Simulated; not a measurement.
# DyPd3B, r2SCAN +U: a self-consistent calculation at fixed positions

Program: an electronic-structure code (development build), plane waves with its own PAW datasets. The cell is strained, with displaced atoms. It was generated, and needn't be a real material.

## Input

Lengths are in Å, energies in eV and positions fractional. Keys for the starting density, mixing and convergence are left out.

```yaml
crystal:
  lattice:
    - [4.033936, -0.031118, -0.11198]
    - [-0.031118, 4.065023, -0.047936]
    - [-0.11198, -0.047936, 3.909479]
  atoms:
    - { symbol: Dy, position: [0.95925, 0.988688, 0.984972] }
    - { symbol: Pd, position: [0.981193, 0.477221, 0.495592] }
    - { symbol: Pd, position: [0.492414, 0.972443, 0.516705] }
    - { symbol: Pd, position: [0.505227, 0.503959, 0.019885] }
    - { symbol: B, position: [0.49683, 0.522743, 0.493199] }
kpoints:
  mp_grid: { grid: [5, 5, 5], shift: [0.0, 0.5, 0.0] }
magnetization:
  spin_polarized: false
scf:
  occupations: { method: fermi_dirac }
hamiltonian:
  pseudopotentials: { kind: paw }
  xc: r2scan
  hubbard:
    projectors: all-electron-ortho-atomic
    sites:
      - { species: Dy, l: f, u_eff: 3.28 }
      - { species: Pd, l: d, u_eff: 3.15 }
basis:
  ecutwfc: 500
```

## Result

- Free energy: -31723.0368 eV per cell, -6344.6074 eV per atom (its zero depends on the PAW datasets)
- Energy extrapolated to zero smearing: -31722.9636 eV per cell
- Valence electrons: 77
- k-points at the start of the run: 63
- Spin: not polarised

Electrons near each atom are the smooth valence density's integral over a sphere (radii in Å: Dy 1.40, Pd 1.40, B 1.15). The spheres may overlap, only waves up to 11 Å⁻¹ are summed, and the values aren't ionic charges.

| Atom | Electrons |
|---|---|
| Dy 1 | 18.24 |
| Pd 2 | 18.02 |
| Pd 3 | 18.07 |
| Pd 4 | 18.13 |
| B 5 | 4.08 |

Eigenvalues of the Hubbard occupation matrices (for one spin):

- Dy 1 4f: 0.01 0.01 0.84 0.99 1.00 1.00 1.00
- Pd 2 4d: 0.89 0.92 0.93 0.95 0.97
- Pd 3 4d: 0.89 0.92 0.93 0.95 0.96
- Pd 4 4d: 0.89 0.91 0.92 0.96 0.97

Long-wave Fourier components of the smooth valence density, as its integral over the cell times exp(-iG·r), in electrons:

| h k l | d, Å | Re | Im |
|---|---|---|---|
| 0 1 0 | 4.064 | -0.96 | 2.15 |
| 1 0 0 | 4.029 | -1.42 | 5.26 |
| 0 0 1 | 3.904 | -0.92 | 0.66 |
| 1 0 -1 | 2.886 | 2.10 | 1.59 |
| 1 -1 0 | 2.885 | 2.13 | 4.13 |
| 0 1 -1 | 2.851 | 2.67 | -3.49 |
| 1 1 0 | 2.838 | 2.20 | -2.27 |
| 0 1 1 | 2.781 | 2.02 | 4.61 |
| 1 0 1 | 2.727 | 1.68 | 3.65 |
| 1 1 -1 | 2.361 | 36.3 | 8.35 |
| 1 -1 -1 | 2.346 | 37.0 | 1.23 |
| 1 -1 1 | 2.295 | 35.5 | -0.63 |
| 1 1 1 | 2.236 | 33.7 | 6.00 |
| 0 2 0 | 2.032 | 31.3 | 5.44 |

This state isn't known to be the ground state.
